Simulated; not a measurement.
# Te2Ni2Lu7, PBE: a self-consistent calculation at fixed positions

Program: an electronic-structure code (development build), plane waves with its own PAW datasets. The cell is strained, with displaced atoms. It was generated, and needn't be a real material.

## Input

Lengths are in Å, energies in eV and positions fractional. Keys for the starting density, mixing and convergence are left out.

```yaml
crystal:
  lattice:
    - [-1.925937, 7.567662, 4.751947]
    - [3.76544, -0.021261, -0.000977]
    - [1.841903, 7.509742, -4.692966]
  atoms:
    - { symbol: Te, position: [0.345215, 0.330585, 0.662362] }
    - { symbol: Ni, position: [0.301997, 0.069015, 0.163034] }
    - { symbol: Ni, position: [0.84035, 0.083024, 0.693553] }
    - { symbol: Te, position: [0.737637, 0.23974, 0.263219] }
    - { symbol: Lu, position: [0.083174, 0.727036, 0.627925] }
    - { symbol: Lu, position: [0.384094, 0.742831, 0.914366] }
    - { symbol: Lu, position: [0.00142, 0.006145, 0.997134] }
    - { symbol: Lu, position: [0.715475, 0.587483, 0.557299] }
    - { symbol: Lu, position: [0.44353, 0.57778, 0.283219] }
    - { symbol: Lu, position: [0.689149, 0.372498, 0.942886] }
    - { symbol: Lu, position: [0.067633, 0.386629, 0.310239] }
kpoints:
  mp_grid: { grid: [3, 5, 3], shift: [0.5, 0.5, 0.5] }
magnetization:
  spin_polarized: false
scf:
  occupations: { method: fermi_dirac }
  lower_state_search: "off"
hamiltonian:
  pseudopotentials: { kind: paw }
  xc: pbe
basis:
  ecutwfc: 420
```

## Result

- Free energy: -128773.4883 eV per cell, -11706.6808 eV per atom (its zero depends on the PAW datasets)
- Energy extrapolated to zero smearing: -128773.3520 eV per cell
- Valence electrons: 243
- k-points at the start of the run: 23
- Spin: not polarised

Electrons near each atom are the smooth valence density's integral over a sphere (radii in Å: Te 1.40, Ni 1.38, Lu 1.40). The spheres may overlap, only waves up to 11 Å⁻¹ are summed, and the values aren't ionic charges.

| Atom | Electrons |
|---|---|
| Te 1 | 14.30 |
| Ni 2 | 17.72 |
| Ni 3 | 17.69 |
| Te 4 | 14.28 |
| Lu 5 | 22.88 |
| Lu 6 | 22.89 |
| Lu 7 | 22.77 |
| Lu 8 | 22.91 |
| Lu 9 | 22.91 |
| Lu 10 | 22.91 |
| Lu 11 | 22.93 |

Long-wave Fourier components of the smooth valence density, as the integral over the cell of the density times exp(-iG·r), in electrons:

| h k l | d, Å | Re | Im |
|---|---|---|---|
| 1 0 0 | 8.031 | 6.20 | 0.01 |
| 0 0 1 | 7.975 | 7.90 | 0.43 |
| 1 0 1 | 7.538 | -33.1 | 0.71 |
| 1 0 -1 | 4.722 | 5.73 | -19.3 |
| 2 0 1 | 4.451 | 2.11 | 3.43 |
| 1 0 2 | 4.422 | 2.95 | 2.55 |
| 2 0 0 | 4.016 | -6.53 | 10.4 |
| 0 0 2 | 3.988 | -9.57 | -12.1 |
| 2 0 2 | 3.769 | -1.87 | 1.26 |
| 1 -1 0 | 3.663 | 7.49 | -0.32 |
| 0 1 1 | 3.643 | 11.0 | 1.14 |
| 1 -1 -1 | 3.498 | -24.2 | -3.40 |
| 0 1 0 | 3.497 | -22.8 | -4.02 |
| 2 -1 0 | 3.189 | 9.08 | -0.04 |

This state isn't known to be the ground state. Spin polarisation was switched off, and a magnetic state may lie much lower.
